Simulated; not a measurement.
# SnRbLi2S4, a composed functional: a self-consistent calculation at fixed positions

Program: an electronic-structure code (development build), plane waves with its own PAW datasets. The cell is a known structure type with other elements put in, at an estimated volume. It was generated, and needn't be a real material.

## Input

Lengths are in Å, energies in eV and positions fractional. Keys for the starting density, mixing and convergence are left out.

```yaml
crystal:
  lattice:
    - [-3.437973, 3.437973, 4.087982]
    - [3.437973, -3.437973, 4.087982]
    - [3.437973, 3.437973, -4.087982]
  atoms:
    - { symbol: Sn, position: [0.0, 0.0, 0.0] }
    - { symbol: Rb, position: [0.5, 0.5, 0.0] }
    - { symbol: Li, position: [0.25, 0.75, 0.5] }
    - { symbol: Li, position: [0.75, 0.25, 0.5] }
    - { symbol: S, position: [0.03526, 0.03526, 0.4132] }
    - { symbol: S, position: [0.96474, 0.37794, 0.0] }
    - { symbol: S, position: [0.62206, 0.62206, 0.5868] }
    - { symbol: S, position: [0.37794, 0.96474, 0.0] }
kpoints:
  mp_grid: { grid: [4, 4, 4], shift: [0.0, 0.0, 0.0] }
magnetization:
  spin_polarized: false
scf:
  occupations: { method: fermi_dirac }
  lower_state_search: "off"
hamiltonian:
  pseudopotentials: { kind: paw }
  xc:
    exchange: { pbe: { weight: 1.0, kappa: 1.256, mu: 0.1962 } }
    correlation: pbe
basis:
  ecutwfc: 420
```

## Result

- Free energy: -13281.1455 eV per cell, -1660.1432 eV per atom (its zero depends on the PAW datasets)
- Energy extrapolated to zero smearing: -13281.0302 eV per cell
- Valence electrons: 53
- k-points at the start of the run: 13
- Spin: not polarised

Electrons near each atom are the smooth valence density's integral over a sphere (radii in Å: Sn 1.40, Rb 1.40, Li 1.40, S 1.32). The spheres may overlap, only waves up to 11 Å⁻¹ are summed, and the values aren't ionic charges.

| Atom | Electrons |
|---|---|
| Sn 1 | 12.29 |
| Rb 2 | 7.50 |
| Li 3 | 2.62 |
| Li 4 | 2.62 |
| S 5 | 5.26 |
| S 6 | 5.26 |
| S 7 | 5.26 |
| S 8 | 5.26 |

Long-wave Fourier components of the smooth valence density, as its integral over the cell times exp(-iG·r), in electrons:

| h k l | d, Å | Re | Im |
|---|---|---|---|
| 0 1 0 | 5.262 | 6.88 | 0.00 |
| 0 1 -1 | 5.262 | 6.88 | 0.00 |
| 1 0 0 | 5.262 | 6.88 | 0.00 |
| 1 0 -1 | 5.262 | 6.88 | 0.00 |
| 0 0 1 | 4.862 | 14.1 | 0.00 |
| 1 -1 0 | 4.862 | 14.1 | 0.00 |
| 1 1 -1 | 4.088 | 2.77 | 0.00 |
| 1 -1 1 | 3.438 | 6.59 | 0.00 |
| 1 -1 -1 | 3.438 | 6.59 | 0.00 |
| 0 2 -1 | 3.129 | 16.1 | 8.86 |
| 1 1 0 | 3.129 | 16.1 | -8.86 |
| 1 1 -2 | 3.129 | 16.1 | -8.86 |
| 2 0 -1 | 3.129 | 16.1 | 8.86 |
| 2 -1 -1 | 2.878 | 2.77 | 4.43 |

This state isn't known to be the ground state.
